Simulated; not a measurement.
# Zn2C2O6, a composed functional: a self-consistent calculation at fixed positions

Program: an electronic-structure code (development build), plane waves with its own PAW datasets. The cell is strained, with displaced atoms. It was generated, and needn't be a real material.

## Input

Lengths are in Å, energies in eV and positions fractional. Keys for the starting density, mixing and convergence are left out.

```yaml
crystal:
  lattice:
    - [4.549809, -0.131999, 0.081954]
    - [-2.389219, 4.105246, 0.002697]
    - [-2.224793, 1.466699, 4.997789]
  atoms:
    - { symbol: Zn, position: [0.000755, 0.007908, 0.003979] }
    - { symbol: Zn, position: [0.496284, 0.494239, 0.496216] }
    - { symbol: C, position: [0.250933, 0.749335, 0.750236] }
    - { symbol: C, position: [0.746263, 0.25052, 0.247097] }
    - { symbol: O, position: [0.524175, 0.747874, 0.752856] }
    - { symbol: O, position: [0.254272, 0.033747, 0.744921] }
    - { symbol: O, position: [0.967717, 0.470963, 0.753675] }
    - { symbol: O, position: [0.46938, 0.245417, 0.24898] }
    - { symbol: O, position: [0.756326, 0.982242, 0.251968] }
    - { symbol: O, position: [0.025085, 0.523592, 0.248982] }
kpoints:
  mp_grid: { grid: [5, 5, 4], shift: [0.0, 0.0, 0.5] }
magnetization:
  spin_polarized: false
scf:
  occupations: { method: fermi_dirac }
  lower_state_search: "off"
hamiltonian:
  pseudopotentials: { kind: paw }
  xc: { exchange: r2scan, correlation: pbe }
basis:
  ecutwfc: 500
```

## Result

- Free energy: -10565.3507 eV per cell, -1056.5351 eV per atom (its zero depends on the PAW datasets)
- Energy extrapolated to zero smearing: -10565.3507 eV per cell
- Valence electrons: 68
- k-points at the start of the run: 50
- Spin: not polarised

Electrons near each atom are the smooth valence density's integral over a sphere (radii in Å: Zn 1.40, C 1.06, O 0.95). The spheres may overlap, only waves up to 11 Å⁻¹ are summed, and the values aren't ionic charges.

| Atom | Electrons |
|---|---|
| Zn 1 | 11.43 |
| Zn 2 | 11.44 |
| C 3 | 6.04 |
| C 4 | 6.25 |
| O 5 | 6.09 |
| O 6 | 5.99 |
| O 7 | 6.06 |
| O 8 | 6.10 |
| O 9 | 6.06 |
| O 10 | 6.09 |

Long-wave Fourier components of the smooth valence density, as the integral over the cell of the density times exp(-iG·r), in electrons:

| h k l | d, Å | Re | Im |
|---|---|---|---|
| 0 0 1 | 5.021 | 0.11 | -0.49 |
| 1 -1 -1 | 3.899 | -0.31 | 0.97 |
| 0 1 0 | 3.874 | 0.06 | -1.49 |
| 1 0 0 | 3.781 | -0.01 | -0.24 |
| 1 -1 0 | 3.605 | 6.95 | 0.22 |
| 0 1 1 | 3.590 | 6.50 | -0.36 |
| 1 0 -1 | 3.380 | 7.15 | 0.69 |
| 1 0 1 | 2.755 | 25.0 | -0.05 |
| 1 -1 -2 | 2.732 | 25.6 | 0.42 |
| 0 1 -1 | 2.721 | 24.8 | 0.16 |
| 0 0 2 | 2.510 | -11.7 | -0.01 |
| 1 -1 1 | 2.444 | -0.13 | 0.33 |
| 0 1 2 | 2.441 | -0.29 | -1.15 |
| 1 -2 -1 | 2.375 | 8.25 | -0.05 |

This state isn't known to be the ground state.
